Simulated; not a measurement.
# Sr2Na2Sb2, PBE0: a self-consistent calculation at fixed positions

Program: an electronic-structure code (development build), plane waves with its own PAW datasets. The cell is a known structure type with other elements put in, then strained and with its atoms displaced. It was generated, and needn't be a real material.

## Input

Lengths are in Å, energies in eV and positions fractional. Keys for the starting density, mixing and convergence are left out.

```yaml
crystal:
  lattice:
    - [4.629801, 0.021351, 0.086596]
    - [0.021351, 4.694016, 0.064904]
    - [0.147603, 0.110627, 8.095606]
  atoms:
    - { symbol: Sr, position: [0.999084, 0.979325, 0.000713] }
    - { symbol: Sr, position: [0.513433, 0.488592, 0.999019] }
    - { symbol: Na, position: [0.50406, 0.998674, 0.641345] }
    - { symbol: Na, position: [0.99279, 0.494543, 0.363682] }
    - { symbol: Sb, position: [0.497695, 0.985534, 0.201778] }
    - { symbol: Sb, position: [0.002362, 0.51079, 0.790107] }
kpoints:
  mp_grid: { grid: [2, 2, 1], shift: [0, 0, 0] }
magnetization:
  spin_polarized: false
scf:
  occupations: { method: fermi_dirac }
hamiltonian:
  pseudopotentials: { kind: paw }
  xc: pbe0
basis:
  ecutwfc: 420
```

## Result

The hybrid ran on the mesh above. Its free energy and density were then corrected to a 4×4×3 mesh, by adding the change that a PBE run showed between the two meshes.

- Free energy: -23042.9211 eV per cell, -3840.4868 eV per atom (its zero depends on the PAW datasets)
- Valence electrons: 68
- k-points at the start of the run: 4
- Spin: not polarised

Electrons near each atom are the smooth valence density's integral over a sphere (radii in Å: Sr 1.40, Na 1.40, Sb 1.40). The spheres may overlap, only waves up to 11 Å⁻¹ are summed, and the values aren't ionic charges.

| Atom | Electrons |
|---|---|
| Sr 1 | 8.38 |
| Sr 2 | 8.37 |
| Na 3 | 8.17 |
| Na 4 | 8.17 |
| Sb 5 | 13.48 |
| Sb 6 | 13.46 |

Long-wave Fourier components of the smooth valence density, as the integral over the cell of the density times exp(-iG·r), in electrons:

| h k l | d, Å | Re | Im |
|---|---|---|---|
| 0 0 1 | 8.089 | 14.2 | 0.38 |
| 0 1 0 | 4.693 | -0.06 | 2.13 |
| 1 0 0 | 4.627 | 0.02 | 0.80 |
| 0 1 1 | 4.108 | 0.68 | -9.38 |
| 1 0 1 | 4.082 | -0.61 | 10.4 |
| 0 0 2 | 4.045 | -9.10 | -0.87 |
| 0 1 -1 | 4.012 | 0.70 | 11.1 |
| 1 0 -1 | 3.954 | -0.80 | -9.79 |
| 1 1 0 | 3.309 | -22.6 | -0.02 |
| 1 -1 0 | 3.281 | -22.6 | -1.04 |
| 1 1 1 | 3.112 | 11.0 | 0.48 |
| 0 1 2 | 3.106 | 0.51 | -24.2 |
| 1 0 2 | 3.102 | -0.22 | 23.6 |
| 1 -1 1 | 3.048 | 13.8 | -1.60 |

This state isn't known to be the ground state.
